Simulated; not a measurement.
# Cu4Ag4Se4, r2SCAN: a self-consistent calculation at fixed positions

Program: an electronic-structure code (development build), plane waves with its own PAW datasets. The cell is disordered. It was generated, and needn't be a real material. It carries a charge of -1 e.

## Input

Lengths are in Å, energies in eV and positions fractional. Keys for the starting density, mixing and convergence are left out.

```yaml
crystal:
  lattice:
    - [5.797146, -0.51244, -0.052208]
    - [-0.014748, 7.074043, -0.022465]
    - [0.365595, 0.022781, 6.140389]
  atoms:
    - { symbol: Cu, position: [0.034354, 0.815422, 0.821129] }
    - { symbol: Cu, position: [0.184022, 0.800618, 0.381573] }
    - { symbol: Cu, position: [0.594902, 0.751114, 0.670894] }
    - { symbol: Cu, position: [0.912599, 0.360929, 0.282979] }
    - { symbol: Ag, position: [0.58013, 0.171177, 0.701717] }
    - { symbol: Ag, position: [0.731523, 0.705302, 0.224917] }
    - { symbol: Ag, position: [0.312382, 0.565347, 0.01304] }
    - { symbol: Ag, position: [0.350425, 0.440935, 0.460255] }
    - { symbol: Se, position: [0.052172, 0.120024, 0.568849] }
    - { symbol: Se, position: [0.957548, 0.440366, 0.746918] }
    - { symbol: Se, position: [0.282981, 0.176969, 0.084978] }
    - { symbol: Se, position: [0.796187, 0.058662, 0.054325] }
kpoints:
  mp_grid: { grid: [3, 3, 3], shift: [0.0, 0.5, 0.0] }
magnetization:
  spin_polarized: false
scf:
  occupations: { method: fermi_dirac, width: 0.0924 }
  lower_state_search: "off"
hamiltonian:
  pseudopotentials: { kind: paw }
  xc: r2scan
total_charge: -1
basis:
  ecutwfc: 500
```

## Result

- Free energy: -78837.1312 eV per cell, -6569.7609 eV per atom (its zero depends on the PAW datasets)
- Energy extrapolated to zero smearing: -78837.0416 eV per cell
- Valence electrons: 217
- k-points at the start of the run: 14
- Spin: not polarised

Electrons near each atom are the smooth valence density's integral over a sphere (radii in Å: Cu 1.40, Ag 1.40, Se 1.40). The spheres may overlap, only waves up to 11 Å⁻¹ are summed, and the values aren't ionic charges.

| Atom | Electrons |
|---|---|
| Cu 1 | 18.24 |
| Cu 2 | 18.14 |
| Cu 3 | 18.12 |
| Cu 4 | 18.21 |
| Ag 5 | 17.94 |
| Ag 6 | 17.95 |
| Ag 7 | 18.01 |
| Ag 8 | 17.97 |
| Se 9 | 15.05 |
| Se 10 | 14.97 |
| Se 11 | 14.86 |
| Se 12 | 14.95 |

Long-wave Fourier components of the smooth valence density, as the integral over the cell of the density times exp(-iG·r), in electrons:

| h k l | d, Å | Re | Im |
|---|---|---|---|
| 0 1 0 | 7.045 | -10.2 | 5.78 |
| 0 0 1 | 6.144 | -6.75 | 4.26 |
| 1 0 0 | 5.789 | 19.8 | -6.24 |
| 1 -1 0 | 4.685 | 7.90 | 16.9 |
| 0 1 1 | 4.642 | 4.29 | 15.3 |
| 0 1 -1 | 4.619 | 8.42 | -12.5 |
| 1 0 1 | 4.323 | -4.88 | -0.24 |
| 1 1 0 | 4.287 | 6.27 | 7.70 |
| 1 0 -1 | 4.112 | 8.98 | 12.0 |
| 1 -1 1 | 3.794 | 5.39 | -4.70 |
| 1 -1 -1 | 3.660 | -5.02 | 10.2 |
| 1 1 1 | 3.584 | -21.8 | 21.0 |
| 0 2 0 | 3.523 | -29.9 | -5.28 |
| 1 1 -1 | 3.451 | 9.06 | 21.4 |

This state isn't known to be the ground state.
